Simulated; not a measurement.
# SrSb2Pt6, r2SCAN with spin-orbit coupling: a self-consistent calculation at fixed positions

Program: an electronic-structure code (development build), plane waves with its own PAW datasets. The cell is a known structure type with other elements put in, at an estimated volume. It was generated, and needn't be a real material.

## Input

Lengths are in Å, energies in eV and positions fractional. Keys for the starting density, mixing and convergence are left out.

```yaml
crystal:
  lattice:
    - [2.928691, 5.072639, 0.0]
    - [-2.928691, 5.072639, 0.0]
    - [0.0, 0.0, 5.961255]
  atoms:
    - { symbol: Sr, position: [0.0, 0.0, 0.0] }
    - { symbol: Sb, position: [0.33333, 0.33334, 0.5] }
    - { symbol: Sb, position: [0.66667, 0.66666, 0.5] }
    - { symbol: Pt, position: [0.3798, 0.6202, 0.3035] }
    - { symbol: Pt, position: [0.0, 0.3798, 0.3035] }
    - { symbol: Pt, position: [0.6202, 0.0, 0.3035] }
    - { symbol: Pt, position: [0.0, 0.6202, 0.6965] }
    - { symbol: Pt, position: [0.6202, 0.3798, 0.6965] }
    - { symbol: Pt, position: [0.3798, 0.0, 0.6965] }
kpoints:
  mp_grid: { grid: [4, 4, 3], shift: [0.0, 0.0, 0.5] }
magnetization:
  noncollinear: true
  spin_orbit: true
scf:
  occupations: { method: fermi_dirac, width: 0.0102 }
hamiltonian:
  pseudopotentials: { kind: paw_fr }
  xc: r2scan
basis:
  ecutwfc: 500
```

## Result

- Free energy: -91576.9117 eV per cell, -10175.2124 eV per atom (its zero depends on the PAW datasets)
- Energy extrapolated to zero smearing: -91576.9110 eV per cell
- Valence electrons: 148
- k-points at the start of the run: 9
- Spin: spinor wavefunctions, with every site's spin moment under 0.01 μB

Electrons near each atom are the smooth valence density's integral over a sphere (radii in Å: Sr 1.40, Sb 1.40, Pt 1.40). The spheres may overlap, only waves up to 11 Å⁻¹ are summed, and the values aren't ionic charges.

| Atom | Electrons |
|---|---|
| Sr 1 | 8.26 |
| Sb 2 | 15.93 |
| Sb 3 | 15.93 |
| Pt 4 | 17.70 |
| Pt 5 | 17.70 |
| Pt 6 | 17.70 |
| Pt 7 | 17.70 |
| Pt 8 | 17.70 |
| Pt 9 | 17.70 |

Long-wave Fourier components of the smooth valence density, as its integral over the cell times exp(-iG·r), in electrons:

| h k l | d, Å | Re | Im |
|---|---|---|---|
| 0 0 1 | 5.961 | -48.8 | 0.00 |
| 0 1 0 | 5.073 | -18.5 | 0.00 |
| 1 0 0 | 5.073 | -18.5 | 0.00 |
| 1 1 0 | 5.073 | -18.5 | 0.00 |
| 0 1 1 | 3.863 | 20.4 | 0.00 |
| 0 1 -1 | 3.863 | 20.4 | 0.00 |
| 1 0 1 | 3.863 | 20.4 | 0.00 |
| 1 0 -1 | 3.863 | 20.4 | 0.00 |
| 1 1 1 | 3.863 | 20.4 | 0.00 |
| 1 1 -1 | 3.863 | 20.4 | 0.00 |
| 0 0 2 | 2.981 | -28.3 | 0.00 |
| 1 -1 0 | 2.929 | -7.85 | 0.00 |
| 1 2 0 | 2.929 | -7.85 | 0.00 |
| 2 1 0 | 2.929 | -7.85 | 0.00 |

This state isn't known to be the ground state.
